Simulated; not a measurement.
# Pd8Sb8Se8, r2SCAN +U: a self-consistent calculation at fixed positions

Program: an electronic-structure code (development build), plane waves with its own PAW datasets. The cell is a slab in vacuum. It was generated, and needn't be a real material.

## Input

Lengths are in Å, energies in eV and positions fractional. Keys for the starting density, mixing and convergence are left out.

```yaml
crystal:
  lattice:
    - [6.157166, 0.0, 0.0]
    - [-0.13348, 9.005786, 0.0]
    - [0.0, 0.0, 24.69886895]
  atoms:
    - { symbol: Pd, position: [0.993126, 0.542382, 0.47654894] }
    - { symbol: Pd, position: [0.031981, 0.068709, 0.65512482] }
    - { symbol: Pd, position: [0.032974, 0.059796, 0.4792876] }
    - { symbol: Pd, position: [0.041449, 0.553714, 0.65585469] }
    - { symbol: Pd, position: [0.54119, 0.826808, 0.39124557] }
    - { symbol: Pd, position: [0.526949, 0.318358, 0.57119712] }
    - { symbol: Pd, position: [0.49189, 0.315298, 0.39047568] }
    - { symbol: Pd, position: [0.51479, 0.821115, 0.57321058] }
    - { symbol: Sb, position: [0.619107, 0.561561, 0.34414531] }
    - { symbol: Sb, position: [0.646109, 0.055032, 0.52620906] }
    - { symbol: Sb, position: [0.361811, 0.684509, 0.48124236] }
    - { symbol: Sb, position: [0.408702, 0.190606, 0.65503342] }
    - { symbol: Sb, position: [0.873226, 0.170735, 0.4002688] }
    - { symbol: Sb, position: [0.90116, 0.68255, 0.57687658] }
    - { symbol: Sb, position: [0.13827, 0.811548, 0.35505858] }
    - { symbol: Sb, position: [0.151572, 0.300111, 0.52780155] }
    - { symbol: Se, position: [0.37679, 0.088092, 0.4366139] }
    - { symbol: Se, position: [0.405126, 0.567936, 0.61712719] }
    - { symbol: Se, position: [0.638452, 0.436697, 0.48563355] }
    - { symbol: Se, position: [0.677993, 0.960272, 0.6549567] }
    - { symbol: Se, position: [0.141602, 0.403102, 0.39545997] }
    - { symbol: Se, position: [0.148915, 0.935001, 0.56193571] }
    - { symbol: Se, position: [0.876442, 0.818301, 0.43813234] }
    - { symbol: Se, position: [0.913932, 0.31224, 0.6091734] }
kpoints:
  mp_grid: { grid: [3, 2, 1], shift: [0.5, 0.5, 0.0] }
magnetization:
  spin_polarized: false
scf:
  occupations: { method: fermi_dirac, width: 0.1411 }
  lower_state_search: "off"
hamiltonian:
  pseudopotentials: { kind: paw }
  xc: r2scan
  hubbard:
    projectors: all-electron-ortho-atomic
    sites: [{ species: Pd, l: d, u_eff: 1.02 }]
efield:
  axis: 3
  dipole_correction: true
  amplitude: 0.156
basis:
  ecutwfc: 500
```

## Result

- Free energy: -151702.1987 eV per cell, -6320.9249 eV per atom (its zero depends on the PAW datasets)
- Energy extrapolated to zero smearing: -151701.8179 eV per cell
- Valence electrons: 392
- k-points at the start of the run: 3
- Spin: not polarised

Electrons near each atom are the smooth valence density's integral over a sphere (radii in Å: Pd 1.40, Sb 1.40, Se 1.40). The spheres may overlap, only waves up to 11 Å⁻¹ are summed, and the values aren't ionic charges.

| Atom | Electrons |
|---|---|
| Pd 1 | 17.52 |
| Pd 2 | 17.36 |
| Pd 3 | 17.84 |
| Pd 4 | 17.34 |
| Pd 5 | 17.40 |
| Pd 6 | 17.64 |
| Pd 7 | 17.52 |
| Pd 8 | 17.53 |
| Sb 9 | 12.93 |
| Sb 10 | 13.07 |
| Sb 11 | 12.99 |
| Sb 12 | 13.12 |
| Sb 13 | 13.14 |
| Sb 14 | 13.06 |
| Sb 15 | 12.95 |
| Sb 16 | 13.19 |
| Se 17 | 15.19 |
| Se 18 | 14.99 |
| Se 19 | 15.16 |
| Se 20 | 15.10 |
| Se 21 | 15.17 |
| Se 22 | 15.14 |
| Se 23 | 15.18 |
| Se 24 | 15.16 |

Eigenvalues of the Hubbard occupation matrices (for one spin):

- Pd 1 4d: 0.82 0.86 0.97 0.97 0.99
- Pd 2 4d: 0.79 0.95 0.97 0.97 0.99
- Pd 3 4d: 0.83 0.85 0.97 0.97 0.98
- Pd 4 4d: 0.84 0.92 0.96 0.97 0.98
- Pd 5 4d: 0.81 0.91 0.97 0.97 0.98
- Pd 6 4d: 0.82 0.85 0.97 0.98 0.98
- Pd 7 4d: 0.79 0.93 0.96 0.97 0.98
- Pd 8 4d: 0.83 0.85 0.97 0.98 0.98

Long-wave Fourier components of the smooth valence density, as its integral over the cell times exp(-iG·r), in electrons:

| h k l | d, Å | Re | Im |
|---|---|---|---|
| 0 0 1 | 24.699 | -315 | 23.9 |
| 0 0 2 | 12.349 | 140 | -22.8 |
| 0 1 0 | 9.006 | 3.57 | -10.2 |
| 0 1 1 | 8.461 | 9.79 | 20.6 |
| 0 1 -1 | 8.461 | -15.6 | -2.46 |
| 0 0 3 | 8.233 | 20.9 | -2.63 |
| 0 1 2 | 7.277 | -8.44 | -14.7 |
| 0 1 -2 | 7.277 | 12.7 | 2.83 |
| 0 0 4 | 6.175 | -83.6 | 27.4 |
| 1 0 0 | 6.157 | 0.77 | -3.36 |
| 0 1 3 | 6.077 | -8.20 | -5.12 |
| 0 1 -3 | 6.077 | 2.50 | 7.63 |
| 1 0 1 | 5.974 | 0.12 | 16.4 |
| 1 0 -1 | 5.974 | -1.26 | -10.6 |

This state isn't known to be the ground state.
